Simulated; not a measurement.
# Cu2W2O8, PBE +U: a self-consistent calculation at fixed positions

Program: an electronic-structure code (development build), plane waves with its own PAW datasets. The cell matches entry 1008036 of the Crystallography Open Database, at 0.990 times its volume per atom.

## Input

Lengths are in Å, energies in eV and positions fractional. Keys for the starting density, mixing and convergence are left out.

```yaml
crystal:
  lattice:
    - [4.68010871, 0.0, 0.0]
    - [0.72900237, 5.76255077, 0.0]
    - [-0.20676028, -0.11309632, 4.85097394]
  atoms:
    - { symbol: Cu, position: [0.4962, 0.6621, 0.2362] }
    - { symbol: Cu, position: [0.5038, 0.3379, 0.7638] }
    - { symbol: W, position: [0.0166, 0.1745, 0.267] }
    - { symbol: W, position: [0.9834, 0.8255, 0.733] }
    - { symbol: O, position: [0.2481, 0.3556, 0.4171] }
    - { symbol: O, position: [0.7519, 0.6444, 0.5829] }
    - { symbol: O, position: [0.2243, 0.8769, 0.4324] }
    - { symbol: O, position: [0.7757, 0.1231, 0.5676] }
    - { symbol: O, position: [0.7293, 0.3859, 0.0956] }
    - { symbol: O, position: [0.2707, 0.6141, 0.9044] }
    - { symbol: O, position: [0.7845, 0.9036, 0.0512] }
    - { symbol: O, position: [0.2155, 0.0964, 0.9488] }
kpoints:
  mp_grid: { grid: [4, 3, 4], shift: [0.5, 0.5, 0.5] }
magnetization:
  spin_polarized: true
scf:
  occupations: { method: fermi_dirac, width: 0.0337 }
hamiltonian:
  pseudopotentials: { kind: paw }
  xc: pbe
  hubbard:
    projectors: all-electron-ortho-atomic
    sites:
      - { species: Cu, l: d, u_eff: 1.56 }
      - { species: O, l: p, u_eff: 5.09 }
basis:
  ecutwfc: 420
```

## Result

- Free energy: -38540.2607 eV per cell, -3211.6884 eV per atom (its zero depends on the PAW datasets)
- Energy extrapolated to zero smearing: -38540.2607 eV per cell
- Valence electrons: 114
- k-points at the start of the run: 24 (the crystal's symmetry wasn't imposed)
- Spin: collinear
- Total spin moment of the cell: about 0.0 μB

Electrons near each atom are the smooth valence density's integral over a sphere (radii in Å: Cu 1.40, W 1.40, O 0.95). The spheres may overlap, only waves up to 11 Å⁻¹ are summed, and the values aren't ionic charges. The spin moments are the program's own, from other spheres that don't overlap.

| Atom | Electrons | Spin moment, μB |
|---|---|---|
| Cu 1 | 18.89 | -0.71 |
| Cu 2 | 18.89 | 0.71 |
| W 3 | 13.54 | 0.00 |
| W 4 | 13.54 | 0.00 |
| O 5 | 5.87 | 0.04 |
| O 6 | 5.87 | -0.04 |
| O 7 | 5.88 | -0.04 |
| O 8 | 5.88 | 0.04 |
| O 9 | 5.83 | 0.01 |
| O 10 | 5.83 | -0.01 |
| O 11 | 5.81 | 0.00 |
| O 12 | 5.81 | 0.00 |

Long-wave Fourier components of the smooth valence density, as its integral over the cell times exp(-iG·r), in electrons:

| h k l | d, Å | Re | Im |
|---|---|---|---|
| 0 1 0 | 5.761 | -6.08 | 0.00 |
| 0 0 1 | 4.851 | 0.80 | 0.00 |
| 1 0 0 | 4.639 | -10.5 | 0.00 |
| 1 1 0 | 3.855 | 27.3 | 0.00 |
| 0 1 -1 | 3.754 | -10.1 | 0.00 |
| 0 1 1 | 3.669 | 6.52 | 0.00 |
| 1 0 -1 | 3.421 | -2.15 | 0.00 |
| 1 -1 0 | 3.412 | 27.6 | 0.00 |
| 1 0 1 | 3.289 | -7.42 | 0.00 |
| 1 1 -1 | 3.092 | 40.7 | 0.00 |
| 1 1 1 | 2.950 | -34.1 | 0.00 |
| 0 2 0 | 2.881 | -18.2 | 0.00 |
| 1 -1 -1 | 2.811 | -31.2 | 0.00 |
| 1 -1 1 | 2.771 | 33.3 | 0.00 |

This state isn't known to be the ground state.
